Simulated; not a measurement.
# Th2Ge2, r2SCAN: a self-consistent calculation at fixed positions

Program: an electronic-structure code (development build), plane waves with its own PAW datasets. The cell is strained, with displaced atoms. It was generated, and needn't be a real material.

## Input

Lengths are in Å, energies in eV and positions fractional. Keys for the starting density, mixing and convergence are left out.

```yaml
crystal:
  lattice:
    - [-3.054559, -0.020777, 3.067079]
    - [3.054156, -0.011845, 3.066677]
    - [0.008932, 6.127924, -0.032622]
  atoms:
    - { symbol: Th, position: [0.956318, 0.000627, 0.994395] }
    - { symbol: Th, position: [0.496261, 0.498781, 0.499568] }
    - { symbol: Ge, position: [0.009208, 0.013929, 0.479086] }
    - { symbol: Ge, position: [0.506589, 0.521854, 0.997492] }
kpoints:
  mp_grid: { grid: [4, 4, 3], shift: [0.0, 0.0, 0.0] }
magnetization:
  spin_polarized: false
scf:
  occupations: { method: fermi_dirac }
  lower_state_search: "off"
hamiltonian:
  pseudopotentials: { kind: paw }
  xc: r2scan
basis:
  ecutwfc: 500
```

## Result

- Free energy: -35098.3967 eV per cell, -8774.5992 eV per atom (its zero depends on the PAW datasets)
- Energy extrapolated to zero smearing: -35098.3711 eV per cell
- Valence electrons: 52
- k-points at the start of the run: 26
- Spin: not polarised

Electrons near each atom are the smooth valence density's integral over a sphere (radii in Å: Th 1.40, Ge 1.40). The spheres may overlap, only waves up to 11 Å⁻¹ are summed, and the values aren't ionic charges.

| Atom | Electrons |
|---|---|
| Th 1 | 8.44 |
| Th 2 | 8.42 |
| Ge 3 | 13.13 |
| Ge 4 | 13.16 |

Long-wave Fourier components of the smooth valence density, as its integral over the cell times exp(-iG·r), in electrons:

| h k l | d, Å | Re | Im |
|---|---|---|---|
| 0 0 1 | 6.128 | 0.11 | -1.19 |
| 1 0 0 | 4.329 | -0.26 | 1.46 |
| 0 1 0 | 4.328 | 0.07 | 0.50 |
| 1 0 -1 | 3.551 | -11.2 | 3.98 |
| 0 1 -1 | 3.544 | -10.9 | 3.81 |
| 0 1 1 | 3.526 | -11.2 | 1.05 |
| 1 0 1 | 3.519 | -11.5 | 1.17 |
| 1 1 0 | 3.067 | 27.1 | -2.10 |
| 0 0 2 | 3.064 | 27.2 | 3.20 |
| 1 -1 0 | 3.054 | 27.2 | 2.34 |
| 1 1 -1 | 2.754 | 0.08 | 1.35 |
| 1 -1 -1 | 2.737 | -0.06 | 2.35 |
| 1 1 1 | 2.731 | -0.26 | -0.57 |
| 1 -1 1 | 2.730 | -0.07 | 0.40 |

This state isn't known to be the ground state.
